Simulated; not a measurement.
# Ir2Te4GaCo2Fe, a composed functional +U: a self-consistent calculation at fixed positions

Program: an electronic-structure code (development build), plane waves with its own PAW datasets. The cell is a stack of two films. It was generated, and needn't be a real material.

## Input

Lengths are in Å, energies in eV and positions fractional. Keys for the starting density, mixing and convergence are left out.

```yaml
crystal:
  lattice:
    - [4.003723, -0.001544, -0.012229]
    - [-2.000524, -3.473361, 0.010404]
    - [-0.045341, -0.018366, 14.912229]
  atoms:
    - { symbol: Ir, position: [0.180192, 0.39231, 0.175586] }
    - { symbol: Ir, position: [0.167738, 0.379401, 0.53205] }
    - { symbol: Te, position: [0.841029, 0.721343, 0.265198] }
    - { symbol: Te, position: [0.838805, 0.717019, 0.616916] }
    - { symbol: Te, position: [0.509878, 0.057028, 0.086665] }
    - { symbol: Te, position: [0.51663, 0.050597, 0.43827] }
    - { symbol: Ga, position: [0.803758, 0.391762, 0.874326] }
    - { symbol: Co, position: [0.456275, 0.719693, 0.819369] }
    - { symbol: Co, position: [0.118939, 0.041646, 0.931668] }
    - { symbol: Fe, position: [0.137229, 0.076059, 0.756747] }
kpoints:
  mp_grid: { grid: [5, 5, 2], shift: [0.5, 0.5, 0.0] }
magnetization:
  spin_polarized: false
scf:
  occupations: { method: fermi_dirac }
  lower_state_search: "off"
hamiltonian:
  pseudopotentials: { kind: paw }
  xc: { exchange: { b88: 0.32, rpbe: 0.68 }, correlation: pbe }
  hubbard:
    projectors: all-electron-ortho-atomic
    sites:
      - { species: Co, l: d, u_eff: 3.23 }
      - { species: Fe, l: d, u_eff: 5.27 }
      - { species: Ir, l: d, u_eff: 0.75 }
basis:
  ecutwfc: 420
```

## Result

- Free energy: -70413.4556 eV per cell, -7041.3456 eV per atom (its zero depends on the PAW datasets)
- Energy extrapolated to zero smearing: -70413.3450 eV per cell
- Valence electrons: 161
- k-points at the start of the run: 26
- Spin: not polarised

Electrons near each atom are the smooth valence density's integral over a sphere (radii in Å: Ir 1.40, Te 1.40, Ga 1.40, Co 1.39, Fe 1.40). The spheres may overlap, only waves up to 11 Å⁻¹ are summed, and the values aren't ionic charges.

| Atom | Electrons |
|---|---|
| Ir 1 | 16.13 |
| Ir 2 | 16.13 |
| Te 3 | 14.15 |
| Te 4 | 14.26 |
| Te 5 | 14.17 |
| Te 6 | 14.13 |
| Ga 7 | 12.24 |
| Co 8 | 16.70 |
| Co 9 | 16.47 |
| Fe 10 | 15.51 |

Eigenvalues of the Hubbard occupation matrices (for one spin):

- Ir 1 5d: 0.64 0.65 0.93 0.94 0.94
- Ir 2 5d: 0.64 0.65 0.93 0.94 0.94
- Co 8 3d: 0.69 0.79 0.83 0.84 0.91
- Co 9 3d: 0.53 0.83 0.87 0.89 0.92
- Fe 10 3d: 0.09 0.46 0.94 0.95 0.97

Long-wave Fourier components of the smooth valence density, as its integral over the cell times exp(-iG·r), in electrons:

| h k l | d, Å | Re | Im |
|---|---|---|---|
| 0 0 1 | 14.912 | 9.04 | 16.4 |
| 0 0 2 | 7.456 | -5.58 | 5.09 |
| 0 0 3 | 4.971 | -39.9 | 12.8 |
| 0 0 4 | 3.728 | -3.98 | -3.85 |
| 0 1 0 | 3.474 | 12.5 | -3.19 |
| 1 0 0 | 3.470 | 8.89 | -13.7 |
| 1 -1 0 | 3.468 | 14.2 | -0.23 |
| 0 1 1 | 3.385 | 5.64 | 0.20 |
| 1 0 -1 | 3.383 | -7.42 | -13.5 |
| 1 -1 -1 | 3.382 | -3.36 | -18.0 |
| 0 1 -1 | 3.382 | 15.8 | -12.7 |
| 1 0 1 | 3.377 | 5.08 | 0.13 |
| 1 -1 1 | 3.373 | -0.20 | 9.80 |
| 1 -1 -2 | 3.152 | -24.7 | 4.71 |

This state isn't known to be the ground state.
